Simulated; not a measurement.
# AgCd2Ru, r2SCAN: a self-consistent calculation at fixed positions

Program: an electronic-structure code (development build), plane waves with its own PAW datasets. The cell is a known structure type with other elements put in, then strained and with its atoms displaced. It was generated, and needn't be a real material.

## Input

Lengths are in Å, energies in eV and positions fractional. Keys for the starting density, mixing and convergence are left out.

```yaml
crystal:
  lattice:
    - [-0.059201, 3.347896, 3.290065]
    - [3.172672, 0.03776, 3.193105]
    - [3.210001, 3.288264, 0.000431]
  atoms:
    - { symbol: Ag, position: [0.992056, 0.987596, 0.018192] }
    - { symbol: Cd, position: [0.281429, 0.197271, 0.266024] }
    - { symbol: Cd, position: [0.746751, 0.745391, 0.736786] }
    - { symbol: Ru, position: [0.492057, 0.505864, 0.469737] }
kpoints:
  mp_grid: { grid: [5, 5, 5], shift: [0.0, 0.0, 0.0] }
magnetization:
  spin_polarized: false
scf:
  occupations: { method: tetrahedron }
  lower_state_search: "off"
hamiltonian:
  pseudopotentials: { kind: paw }
  xc: r2scan
basis:
  ecutwfc: 500
```

## Result

- Free energy: -30029.7823 eV per cell, -7507.4456 eV per atom (its zero depends on the PAW datasets)
- Valence electrons: 75
- k-points at the start of the run: 63
- Spin: not polarised

Electrons near each atom are the smooth valence density's integral over a sphere (radii in Å: Ag 1.40, Cd 1.40, Ru 1.40). The spheres may overlap, only waves up to 11 Å⁻¹ are summed, and the values aren't ionic charges.

| Atom | Electrons |
|---|---|
| Ag 1 | 18.18 |
| Cd 2 | 18.97 |
| Cd 3 | 18.93 |
| Ru 4 | 15.09 |

Long-wave Fourier components of the smooth valence density, as its integral over the cell times exp(-iG·r), in electrons:

| h k l | d, Å | Re | Im |
|---|---|---|---|
| 1 0 0 | 3.840 | -0.41 | 0.44 |
| 0 0 1 | 3.748 | 0.25 | -3.84 |
| 1 1 1 | 3.746 | 4.69 | -2.03 |
| 0 1 0 | 3.690 | 7.40 | 2.38 |
| 1 0 1 | 3.298 | -4.21 | 4.40 |
| 1 1 0 | 3.239 | -4.56 | -0.76 |
| 0 1 1 | 3.220 | -4.27 | -3.71 |
| 2 1 1 | 2.346 | 39.0 | 2.37 |
| 1 0 -1 | 2.318 | 38.7 | -1.11 |
| 1 -1 0 | 2.311 | 37.3 | -5.20 |
| 1 1 2 | 2.297 | 37.7 | 3.33 |
| 0 1 -1 | 2.277 | 36.9 | 4.17 |
| 1 2 1 | 2.250 | 36.8 | 7.48 |
| 2 0 1 | 2.007 | 8.37 | -2.85 |

This state isn't known to be the ground state.
